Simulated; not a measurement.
# B7P8, r2SCAN: a self-consistent calculation at fixed positions

Program: an electronic-structure code (development build), plane waves with its own PAW datasets. The cell is a crystal's, with a point defect. It was generated, and needn't be a real material.

## Input

Lengths are in Å, energies in eV and positions fractional. Keys for the starting density, mixing and convergence are left out.

```yaml
crystal:
  lattice:
    - [0.0, 4.53952538, 4.53952538]
    - [4.53952538, 0.0, 4.53952538]
    - [4.53952538, 4.53952538, 0.0]
  atoms:
    - { symbol: B, position: [0.0, 0.0, 0.5] }
    - { symbol: B, position: [0.0, 0.5, 0.0] }
    - { symbol: B, position: [0.0, 0.5, 0.5] }
    - { symbol: B, position: [0.5, 0.0, 0.0] }
    - { symbol: B, position: [0.5, 0.0, 0.5] }
    - { symbol: B, position: [0.5, 0.5, 0.0] }
    - { symbol: B, position: [0.5, 0.5, 0.5] }
    - { symbol: P, position: [0.125, 0.125, 0.125], spin: 0.75 }
    - { symbol: P, position: [0.125, 0.125, 0.625], spin: 0.75 }
    - { symbol: P, position: [0.125, 0.625, 0.125], spin: 0.75 }
    - { symbol: P, position: [0.125, 0.625, 0.625] }
    - { symbol: P, position: [0.625, 0.125, 0.125], spin: 0.75 }
    - { symbol: P, position: [0.625, 0.125, 0.625] }
    - { symbol: P, position: [0.625, 0.625, 0.125] }
    - { symbol: P, position: [0.625, 0.625, 0.625] }
kpoints:
  mp_grid: { grid: [4, 4, 4], shift: [0.0, 0.0, 0.0] }
magnetization:
  spin_polarized: true
scf:
  occupations: { method: fermi_dirac }
hamiltonian:
  pseudopotentials: { kind: paw }
  xc: r2scan
basis:
  ecutwfc: 500
```

## Result

- Free energy: -7173.3000 eV per cell, -478.2200 eV per atom (its zero depends on the PAW datasets)
- Energy extrapolated to zero smearing: -7173.2429 eV per cell
- Valence electrons: 61
- k-points at the start of the run: 8
- Spin: collinear, with every site's spin moment under 0.01 μB

Electrons near each atom are the smooth valence density's integral over a sphere (radii in Å: B 1.15, P 1.39). The spheres may overlap, only waves up to 11 Å⁻¹ are summed, and the values aren't ionic charges.

| Atom | Electrons |
|---|---|
| B 1 | 3.27 |
| B 2 | 3.27 |
| B 3 | 3.27 |
| B 4 | 3.27 |
| B 5 | 3.27 |
| B 6 | 3.27 |
| B 7 | 3.30 |
| P 8 | 4.87 |
| P 9 | 4.87 |
| P 10 | 4.87 |
| P 11 | 5.20 |
| P 12 | 4.87 |
| P 13 | 5.20 |
| P 14 | 5.20 |
| P 15 | 5.20 |

Long-wave Fourier components of the smooth valence density, as its integral over the cell times exp(-iG·r), in electrons:

| h k l | d, Å | Re | Im |
|---|---|---|---|
| 0 0 1 | 5.242 | -2.28 | -0.03 |
| 0 1 0 | 5.242 | -2.28 | -0.03 |
| 1 0 0 | 5.242 | -2.28 | -0.03 |
| 1 1 1 | 5.242 | -2.28 | 0.03 |
| 0 1 1 | 4.540 | -2.13 | 0.00 |
| 1 0 1 | 4.540 | -2.13 | 0.00 |
| 1 1 0 | 4.540 | -2.13 | 0.00 |
| 0 1 -1 | 3.210 | -1.48 | 0.00 |
| 1 0 -1 | 3.210 | -1.48 | 0.00 |
| 1 1 2 | 3.210 | -1.48 | 0.00 |
| 1 -1 0 | 3.210 | -1.48 | 0.00 |
| 1 2 1 | 3.210 | -1.48 | 0.00 |
| 2 1 1 | 3.210 | -1.48 | 0.00 |
| 0 1 2 | 2.737 | -1.19 | 0.09 |

This state isn't known to be the ground state.
